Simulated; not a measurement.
# O6Zn2Rb6C2, PBE: a self-consistent calculation at fixed positions

Program: an electronic-structure code (development build), plane waves with its own PAW datasets. The cell is a known structure type with other elements put in, at an estimated volume. It was generated, and needn't be a real material.

## Input

Lengths are in Å, energies in eV and positions fractional. Keys for the starting density, mixing and convergence are left out.

```yaml
crystal:
  lattice:
    - [3.94045, 2.275022, 5.893666]
    - [-3.94045, 2.275022, 5.893666]
    - [0.0, -4.550044, 5.893666]
  atoms:
    - { symbol: O, position: [0.9163, 0.75, 0.5837] }
    - { symbol: O, position: [0.5837, 0.9163, 0.75] }
    - { symbol: O, position: [0.75, 0.5837, 0.9163] }
    - { symbol: O, position: [0.0837, 0.25, 0.4163] }
    - { symbol: O, position: [0.4163, 0.0837, 0.25] }
    - { symbol: O, position: [0.25, 0.4163, 0.0837] }
    - { symbol: Zn, position: [0.0, 0.0, 0.0] }
    - { symbol: Zn, position: [0.5, 0.5, 0.5] }
    - { symbol: Rb, position: [0.318, 0.75, 0.182] }
    - { symbol: Rb, position: [0.182, 0.318, 0.75] }
    - { symbol: Rb, position: [0.75, 0.182, 0.318] }
    - { symbol: Rb, position: [0.682, 0.25, 0.818] }
    - { symbol: Rb, position: [0.818, 0.682, 0.25] }
    - { symbol: Rb, position: [0.25, 0.818, 0.682] }
    - { symbol: C, position: [0.75, 0.75, 0.75] }
    - { symbol: C, position: [0.25, 0.25, 0.25] }
kpoints:
  mp_grid: { grid: [3, 3, 3], shift: [0.5, 0.5, 0.5] }
magnetization:
  spin_polarized: false
scf:
  occupations: { method: fermi_dirac }
  lower_state_search: "off"
hamiltonian:
  pseudopotentials: { kind: paw }
  xc: pbe
basis:
  ecutwfc: 420
```

## Result

- Free energy: -30146.2191 eV per cell, -1884.1387 eV per atom (its zero depends on the PAW datasets)
- Energy extrapolated to zero smearing: -30146.1202 eV per cell
- Valence electrons: 122
- k-points at the start of the run: 6
- Spin: not polarised

Electrons near each atom are the smooth valence density's integral over a sphere (radii in Å: O 0.95, Zn 1.40, Rb 1.40, C 1.06). The spheres may overlap, only waves up to 11 Å⁻¹ are summed, and the values aren't ionic charges.

| Atom | Electrons |
|---|---|
| O 1 | 5.89 |
| O 2 | 5.89 |
| O 3 | 5.89 |
| O 4 | 5.89 |
| O 5 | 5.89 |
| O 6 | 5.89 |
| Zn 7 | 11.39 |
| Zn 8 | 11.39 |
| Rb 9 | 7.55 |
| Rb 10 | 7.55 |
| Rb 11 | 7.55 |
| Rb 12 | 7.55 |
| Rb 13 | 7.55 |
| Rb 14 | 7.55 |
| C 15 | 5.70 |
| C 16 | 5.70 |

Long-wave Fourier components of the smooth valence density, as its integral over the cell times exp(-iG·r), in electrons:

| h k l | d, Å | Re | Im |
|---|---|---|---|
| 1 1 0 | 5.402 | 3.71 | 0.00 |
| 0 1 1 | 5.402 | 3.71 | 0.00 |
| 1 0 1 | 5.402 | 3.71 | 0.00 |
| 0 1 -1 | 3.941 | 16.8 | 0.00 |
| 1 0 -1 | 3.941 | 16.8 | 0.00 |
| 1 -1 0 | 3.941 | 16.8 | 0.00 |
| 1 2 1 | 3.710 | 35.6 | 0.00 |
| 1 1 2 | 3.710 | 35.6 | 0.00 |
| 2 1 1 | 3.710 | 35.6 | 0.00 |
| 1 2 0 | 3.276 | 6.44 | 0.00 |
| 0 2 1 | 3.276 | -6.44 | 0.00 |
| 2 1 0 | 3.276 | -6.44 | 0.00 |
| 0 1 2 | 3.276 | 6.44 | 0.00 |
| 1 0 2 | 3.276 | -6.44 | 0.00 |

This state isn't known to be the ground state.
